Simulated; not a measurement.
# NiFe, PBE: a self-consistent calculation at fixed positions

Program: an electronic-structure code (development build), plane waves with its own PAW datasets. The cell is a known structure type with other elements put in, at an estimated volume. It was generated, and needn't be a real material.

## Input

Lengths are in Å, energies in eV and positions fractional. Keys for the starting density, mixing and convergence are left out.

```yaml
crystal:
  lattice:
    - [3.62849465, 1.81424732, 1.81424732]
    - [1.81424732, 3.62849465, 1.81424732]
    - [1.81424732, 1.81424732, 3.62849465]
  atoms:
    - { symbol: Ni, position: [0.0, 0.0, 0.0], spin: 1.49, spin_axis: [0.24408, -0.96743, -0.0671] }
    - { symbol: Fe, position: [0.5, 0.5, 0.5], spin: 2.99, spin_axis: [0.67511, -0.50966, 0.53336] }
kpoints:
  mp_grid: { grid: [8, 8, 8], shift: [0.5, 0.5, 0.5] }
magnetization:
  noncollinear: true
  spin_orbit: false
scf:
  occupations: { method: fermi_dirac }
hamiltonian:
  pseudopotentials: { kind: paw }
  xc: pbe
basis:
  ecutwfc: 420
```

## Result

The moments were held by a constraint that the input above leaves out: spin_locking {"lock_directions": true}.

- Free energy: -10320.1367 eV per cell, -5160.0683 eV per atom (its zero depends on the PAW datasets)
- Energy extrapolated to zero smearing: -10320.0981 eV per cell
- Valence electrons: 34
- k-points at the start of the run: 60
- Spin: spinor wavefunctions
- Total spin moment of the cell: about (2.0, -1.9, 1.4) μB

Electrons near each atom are the smooth valence density's integral over a sphere (radii in Å: Ni 1.38, Fe 1.40). The spheres may overlap, only waves up to 11 Å⁻¹ are summed, and the values aren't ionic charges. The spin moments are the program's own, under a smooth weight round each atom that overlaps its neighbours', so an atom can show some of a neighbour's spin and they needn't add up to the total.

| Atom | Electrons | Spin moment (x, y, z), μB |
|---|---|---|
| Ni 1 | 17.83 | 0.18, -0.60, -0.02 |
| Fe 2 | 15.83 | 1.75, -1.32, 1.38 |

Long-wave Fourier components of the smooth valence density, as its integral over the cell times exp(-iG·r), in electrons:

| h k l | d, Å | Re | Im |
|---|---|---|---|
| 1 1 1 | 4.190 | 2.15 | 0.00 |
| 0 0 1 | 2.188 | 2.15 | 0.00 |
| 1 0 0 | 2.188 | 2.15 | 0.00 |
| 0 1 0 | 2.188 | 2.15 | 0.00 |
| 0 1 1 | 2.095 | 19.5 | 0.00 |
| 1 0 1 | 2.095 | 19.5 | 0.00 |
| 1 1 0 | 2.095 | 19.5 | 0.00 |
| 2 2 2 | 2.095 | 19.6 | 0.00 |
| 1 1 2 | 1.814 | 17.1 | 0.00 |
| 2 1 1 | 1.814 | 17.1 | 0.00 |
| 1 2 1 | 1.814 | 17.1 | 0.00 |
| 2 1 2 | 1.665 | 1.93 | 0.00 |
| 2 2 1 | 1.665 | 1.93 | 0.00 |
| 1 2 2 | 1.665 | 1.93 | 0.00 |
